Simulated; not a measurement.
# Tb3NPS2Na2Rb2, a composed functional +U: a self-consistent calculation at fixed positions

Program: an electronic-structure code (development build), plane waves with its own PAW datasets. The cell is a stack of two films. It was generated, and needn't be a real material.

## Input

Lengths are in Å, energies in eV and positions fractional. Keys for the starting density, mixing and convergence are left out.

```yaml
crystal:
  lattice:
    - [4.953931, -0.072041, -0.061754]
    - [0.072041, -4.90623, 0.029352]
    - [-0.174845, -0.083106, 14.008875]
  atoms:
    - { symbol: Tb, position: [0.272415, 0.133682, 0.088792] }
    - { symbol: Tb, position: [0.276039, 0.633456, 0.267005] }
    - { symbol: Tb, position: [0.764416, 0.132014, 0.270634] }
    - { symbol: "N", position: [0.267966, 0.138449, 0.265691] }
    - { symbol: P, position: [0.769997, 0.631764, 0.091463] }
    - { symbol: S, position: [0.951731, 0.491775, 0.570923] }
    - { symbol: S, position: [0.446213, 0.993137, 0.899053] }
    - { symbol: Na, position: [0.946827, 0.992003, 0.449707] }
    - { symbol: Na, position: [0.456006, 0.500685, 0.452484] }
    - { symbol: Rb, position: [0.954166, 0.48934, 0.819829] }
    - { symbol: Rb, position: [0.442448, 0.995465, 0.644828] }
kpoints:
  mp_grid: { grid: [4, 4, 2], shift: [0.5, 0.5, 0.0] }
magnetization:
  spin_polarized: false
scf:
  occupations: { method: cold, width: 0.1304 }
hamiltonian:
  pseudopotentials: { kind: paw }
  xc:
    exchange: { pbe: { weight: 1.0, kappa: 0.778, mu: 0.1333 } }
    correlation: { pbe: { weight: 1.0, beta: 0.0817 } }
  hubbard:
    projectors: all-electron-ortho-atomic
    sites: [{ species: Tb, l: f, u: 5.7, j: 0.94 }]
basis:
  ecutwfc: 420
```

## Result

- Free energy: -41730.3286 eV per cell, -3793.6662 eV per atom (its zero depends on the PAW datasets)
- Energy extrapolated to zero smearing: -41730.3106 eV per cell
- Valence electrons: 115
- k-points at the start of the run: 16
- Spin: not polarised

Electrons near each atom are the smooth valence density's integral over a sphere (radii in Å: Tb 1.40, N 1.02, P 1.39, S 1.32, Na 1.40, Rb 1.40). The spheres may overlap, only waves up to 11 Å⁻¹ are summed, and the values aren't ionic charges.

| Atom | Electrons |
|---|---|
| Tb 1 | 16.60 |
| Tb 2 | 16.77 |
| Tb 3 | 16.76 |
| N 4 | 4.70 |
| P 5 | 4.01 |
| S 6 | 5.16 |
| S 7 | 5.12 |
| Na 8 | 8.32 |
| Na 9 | 8.32 |
| Rb 10 | 7.44 |
| Rb 11 | 7.45 |

Eigenvalues of the Hubbard occupation matrices (for one spin):

- Tb 1 4f: 0.01 0.05 0.11 1.00 1.00 1.00 1.00
- Tb 2 4f: 0.03 0.06 0.07 1.00 1.00 1.00 1.00
- Tb 3 4f: 0.02 0.06 0.08 1.00 1.00 1.00 1.00

Long-wave Fourier components of the smooth valence density, as its integral over the cell times exp(-iG·r), in electrons:

| h k l | d, Å | Re | Im |
|---|---|---|---|
| 0 0 1 | 14.005 | -4.06 | -38.7 |
| 0 0 2 | 7.002 | -16.5 | -0.97 |
| 1 0 0 | 4.951 | -3.23 | -15.8 |
| 0 1 0 | 4.904 | 10.6 | -11.7 |
| 1 0 -1 | 4.705 | 7.11 | -12.9 |
| 0 0 3 | 4.668 | -2.60 | 11.7 |
| 0 1 1 | 4.647 | 0.05 | -14.0 |
| 1 0 1 | 4.631 | -11.8 | -7.76 |
| 0 1 -1 | 4.611 | 14.5 | -0.09 |
| 1 0 -2 | 4.092 | 10.5 | -4.49 |
| 0 1 2 | 4.041 | -5.13 | -8.41 |
| 1 0 2 | 3.995 | -11.2 | 3.27 |
| 0 1 -2 | 3.994 | 7.79 | 7.92 |
| 1 1 0 | 3.537 | 2.66 | 2.36 |

This state isn't known to be the ground state.
